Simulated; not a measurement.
# LiO4H4, a composed functional: a self-consistent calculation at fixed positions

Program: an electronic-structure code (development build), plane waves with its own PAW datasets. The cell is a crystal's, with a point defect. It was generated, and needn't be a real material.

## Input

Lengths are in Å, energies in eV and positions fractional. Keys for the starting density, mixing and convergence are left out.

```yaml
crystal:
  lattice:
    - [2.921494, 0.053913, -0.116964]
    - [1.363855, -5.173715, -0.04687]
    - [0.208615, 0.011524, -5.307791]
  atoms:
    - { symbol: Li, position: [0.185888, 0.635571, 0.751105] }
    - { symbol: O, position: [0.559358, 0.885303, 0.746417] }
    - { symbol: O, position: [0.440551, 0.113083, 0.244462] }
    - { symbol: O, position: [0.7957, 0.403311, 0.803566] }
    - { symbol: O, position: [0.202654, 0.597692, 0.300471] }
    - { symbol: H, position: [0.505066, 0.992345, 0.586283] }
    - { symbol: H, position: [0.483248, 0.012821, 0.089134] }
    - { symbol: H, position: [0.898914, 0.202256, 0.810553] }
    - { symbol: H, position: [0.094981, 0.80167, 0.311026] }
kpoints:
  mp_grid: { grid: [6, 4, 4], shift: [0.0, 0.5, 0.0] }
magnetization:
  spin_polarized: false
scf:
  occupations: { method: cold, width: 0.0154 }
  lower_state_search: "off"
hamiltonian:
  pseudopotentials: { kind: paw }
  xc: { exchange: r2scan, correlation: pbesol }
basis:
  ecutwfc: 500
```

## Result

- Free energy: -2540.9910 eV per cell, -282.3323 eV per atom (its zero depends on the PAW datasets)
- Energy extrapolated to zero smearing: -2540.9910 eV per cell
- Valence electrons: 31
- k-points at the start of the run: 48
- Spin: not polarised

Electrons near each atom are the smooth valence density's integral over a sphere (radii in Å: Li 1.40, O 0.95, H 0.66). The spheres may overlap, only waves up to 11 Å⁻¹ are summed, and the values aren't ionic charges.

| Atom | Electrons |
|---|---|
| Li 1 | 3.73 |
| O 2 | 5.71 |
| O 3 | 5.56 |
| O 4 | 5.58 |
| O 5 | 5.43 |
| H 6 | 0.93 |
| H 7 | 1.04 |
| H 8 | 0.86 |
| H 9 | 0.85 |

Long-wave Fourier components of the smooth valence density, as its integral over the cell times exp(-iG·r), in electrons:

| h k l | d, Å | Re | Im |
|---|---|---|---|
| 0 0 1 | 5.295 | 0.18 | 2.44 |
| 0 1 0 | 5.198 | -0.39 | 1.80 |
| 0 1 -1 | 3.713 | 1.68 | -1.12 |
| 0 1 1 | 3.705 | -1.85 | -3.90 |
| 1 0 0 | 2.832 | -5.02 | -1.63 |
| 1 1 0 | 2.779 | -4.77 | 1.52 |
| 0 0 2 | 2.648 | -16.5 | 4.20 |
| 0 2 0 | 2.599 | 3.72 | -1.52 |
| 1 0 1 | 2.582 | -8.92 | 2.97 |
| 1 1 1 | 2.540 | 8.44 | -1.75 |
| 1 0 -1 | 2.421 | 8.31 | 1.75 |
| 1 1 -1 | 2.388 | -8.00 | -2.99 |
| 0 1 -2 | 2.361 | 0.37 | 3.05 |
| 0 1 2 | 2.357 | 0.45 | -5.79 |

This state isn't known to be the ground state.
